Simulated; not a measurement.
# Tl2Ta, a composed functional: a self-consistent calculation at fixed positions

Program: an electronic-structure code (development build), plane waves with its own PAW datasets. The cell is a known structure type with other elements put in, then strained and with its atoms displaced. It was generated, and needn't be a real material.

## Input

Lengths are in Å, energies in eV and positions fractional. Keys for the starting density, mixing and convergence are left out.

```yaml
crystal:
  lattice:
    - [-0.02096, 0.001162, 4.545923]
    - [3.428215, 0.001589, -0.016016]
    - [1.726891, 4.994037, -2.279682]
  atoms:
    - { symbol: Tl, position: [0.361514, 0.578332, 0.747305] }
    - { symbol: Tl, position: [0.72953, 0.290497, 0.374991] }
    - { symbol: Ta, position: [0.994913, 0.012824, 0.958404] }
kpoints:
  mp_grid: { grid: [4, 6, 4], shift: [0.0, 0.0, 0.0] }
magnetization:
  spin_polarized: false
scf:
  occupations: { method: fermi_dirac }
  lower_state_search: "off"
hamiltonian:
  pseudopotentials: { kind: paw }
  xc: { exchange: pbe, correlation: pbe }
basis:
  ecutwfc: 420
```

## Result

- Free energy: -32817.7136 eV per cell, -10939.2379 eV per atom (its zero depends on the PAW datasets)
- Energy extrapolated to zero smearing: -32817.6683 eV per cell
- Valence electrons: 39
- k-points at the start of the run: 52
- Spin: not polarised

Electrons near each atom are the smooth valence density's integral over a sphere (radii in Å: Tl 1.40, Ta 1.40). The spheres may overlap, only waves up to 11 Å⁻¹ are summed, and the values aren't ionic charges.

| Atom | Electrons |
|---|---|
| Tl 1 | 11.39 |
| Tl 2 | 11.30 |
| Ta 3 | 10.84 |

Long-wave Fourier components of the smooth valence density, as its integral over the cell times exp(-iG·r), in electrons:

| h k l | d, Å | Re | Im |
|---|---|---|---|
| 0 0 1 | 4.994 | 2.21 | 5.55 |
| 1 0 0 | 4.138 | 1.76 | 2.38 |
| 1 0 -1 | 4.137 | -3.82 | -3.25 |
| 0 1 1 | 3.243 | -0.36 | 1.12 |
| 0 1 0 | 3.241 | -1.53 | -4.37 |
| 1 -1 -1 | 2.749 | 17.4 | -4.68 |
| 1 1 0 | 2.725 | 17.4 | 1.21 |
| 1 0 1 | 2.687 | 14.9 | -5.87 |
| 1 0 -2 | 2.685 | 14.9 | 2.60 |
| 0 0 2 | 2.497 | -1.14 | 7.82 |
| 1 -1 -2 | 2.409 | 1.12 | -2.17 |
| 1 -1 0 | 2.408 | 0.98 | 3.73 |
| 1 1 1 | 2.393 | -1.46 | 2.63 |
| 1 1 -1 | 2.391 | 3.10 | -2.23 |

This state isn't known to be the ground state.
